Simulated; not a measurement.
# CsZn4As3, a composed functional: a self-consistent calculation at fixed positions

Program: an electronic-structure code (development build), plane waves with its own PAW datasets. The cell is strained, with displaced atoms. It was generated, and needn't be a real material.

## Input

Lengths are in Å, energies in eV and positions fractional. Keys for the starting density, mixing and convergence are left out.

```yaml
crystal:
  lattice:
    - [4.121747, 0.08493, 0.024093]
    - [0.08493, 4.050308, 0.049308]
    - [0.060946, 0.124729, 10.440796]
  atoms:
    - { symbol: Cs, position: [0.973759, 0.015425, 0.511233] }
    - { symbol: Zn, position: [0.010707, 0.504245, 0.171003] }
    - { symbol: Zn, position: [0.50623, 0.971399, 0.18535] }
    - { symbol: Zn, position: [0.985786, 0.496495, 0.823332] }
    - { symbol: Zn, position: [0.508263, 0.991455, 0.863619] }
    - { symbol: As, position: [0.46984, 0.531924, 0.273585] }
    - { symbol: As, position: [0.505057, 0.458905, 0.704523] }
    - { symbol: As, position: [0.95073, 0.974412, 0.00352] }
kpoints:
  mp_grid: { grid: [5, 5, 2], shift: [0.0, 0.5, 0.0] }
magnetization:
  spin_polarized: false
scf:
  occupations: { method: fermi_dirac }
  lower_state_search: "off"
hamiltonian:
  pseudopotentials: { kind: paw }
  xc: { exchange: rpbe, correlation: pbe }
basis:
  ecutwfc: 420
```

## Result

- Free energy: -33564.0761 eV per cell, -4195.5095 eV per atom (its zero depends on the PAW datasets)
- Energy extrapolated to zero smearing: -33564.0690 eV per cell
- Valence electrons: 102
- k-points at the start of the run: 26
- Spin: not polarised

Electrons near each atom are the smooth valence density's integral over a sphere (radii in Å: Cs 1.40, Zn 1.40, As 1.40). The spheres may overlap, only waves up to 11 Å⁻¹ are summed, and the values aren't ionic charges.

| Atom | Electrons |
|---|---|
| Cs 1 | 6.73 |
| Zn 2 | 11.51 |
| Zn 3 | 11.76 |
| Zn 4 | 11.30 |
| Zn 5 | 11.32 |
| As 6 | 14.75 |
| As 7 | 14.23 |
| As 8 | 14.23 |

Long-wave Fourier components of the smooth valence density, as its integral over the cell times exp(-iG·r), in electrons:

| h k l | d, Å | Re | Im |
|---|---|---|---|
| 0 0 1 | 10.438 | 23.0 | -1.82 |
| 0 0 2 | 5.219 | -25.1 | -2.33 |
| 1 0 0 | 4.119 | -7.76 | 3.65 |
| 0 1 0 | 4.047 | -7.02 | 3.08 |
| 1 0 1 | 3.846 | 6.59 | 5.47 |
| 1 0 -1 | 3.817 | 14.3 | 1.72 |
| 0 1 1 | 3.804 | 19.8 | 2.84 |
| 0 1 -1 | 3.743 | 6.25 | 4.72 |
| 0 0 3 | 3.479 | -13.6 | 9.82 |
| 1 0 2 | 3.251 | 29.3 | 4.04 |
| 0 1 2 | 3.236 | 34.3 | 4.77 |
| 1 0 -2 | 3.216 | 29.7 | 5.89 |
| 0 1 -2 | 3.162 | 35.7 | -3.85 |
| 1 1 0 | 2.948 | -1.57 | 5.55 |

This state isn't known to be the ground state.
